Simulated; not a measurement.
# PrCl, a composed functional: a self-consistent calculation at fixed positions

Program: an electronic-structure code (development build), plane waves with its own PAW datasets. The cell is a known structure type with other elements put in, at an estimated volume. It was generated, and needn't be a real material.

## Input

Lengths are in Å, energies in eV and positions fractional. Keys for the starting density, mixing and convergence are left out.

```yaml
crystal:
  lattice:
    - [0.0, 3.063313, 3.063313]
    - [3.063313, 0.0, 3.063313]
    - [3.063313, 3.063313, 0.0]
  atoms:
    - { symbol: Pr, position: [0.0, 0.0, 0.0] }
    - { symbol: Cl, position: [0.5, 0.5, 0.5] }
kpoints:
  mp_grid: { grid: [5, 5, 5], shift: [0.0, 0.0, 0.0] }
magnetization:
  spin_polarized: false
scf:
  occupations: { method: fermi_dirac }
  lower_state_search: "off"
hamiltonian:
  pseudopotentials: { kind: paw }
  xc:
    exchange: { pbe: { weight: 1.0, kappa: 0.7, mu: 0.1354 } }
    correlation: pbe
basis:
  ecutwfc: 420
```

## Result

- Free energy: -7904.7570 eV per cell, -3952.3785 eV per atom (its zero depends on the PAW datasets)
- Energy extrapolated to zero smearing: -7904.5016 eV per cell
- Valence electrons: 20
- k-points at the start of the run: 10
- Spin: not polarised

Electrons near each atom are the smooth valence density's integral over a sphere (radii in Å: Pr 1.40, Cl 1.28). The spheres may overlap, only waves up to 11 Å⁻¹ are summed, and the values aren't ionic charges.

| Atom | Electrons |
|---|---|
| Pr 1 | 10.40 |
| Cl 2 | 6.20 |

Long-wave Fourier components of the smooth valence density, as its integral over the cell times exp(-iG·r), in electrons:

| h k l | d, Å | Re | Im |
|---|---|---|---|
| 0 0 1 | 3.537 | 2.68 | 0.00 |
| 0 1 0 | 3.537 | 2.68 | 0.00 |
| 1 0 0 | 3.537 | 2.68 | 0.00 |
| 1 1 1 | 3.537 | 2.68 | 0.00 |
| 0 1 1 | 3.063 | 9.30 | 0.00 |
| 1 0 1 | 3.063 | 9.30 | 0.00 |
| 1 1 0 | 3.063 | 9.30 | 0.00 |
| 0 1 -1 | 2.166 | 4.94 | 0.00 |
| 1 0 -1 | 2.166 | 4.94 | 0.00 |
| 1 1 2 | 2.166 | 4.94 | 0.00 |
| 1 2 1 | 2.166 | 4.94 | 0.00 |
| 1 -1 0 | 2.166 | 4.94 | 0.00 |
| 2 1 1 | 2.166 | 4.94 | 0.00 |
| 0 1 2 | 1.847 | 0.95 | 0.00 |

This state isn't known to be the ground state.
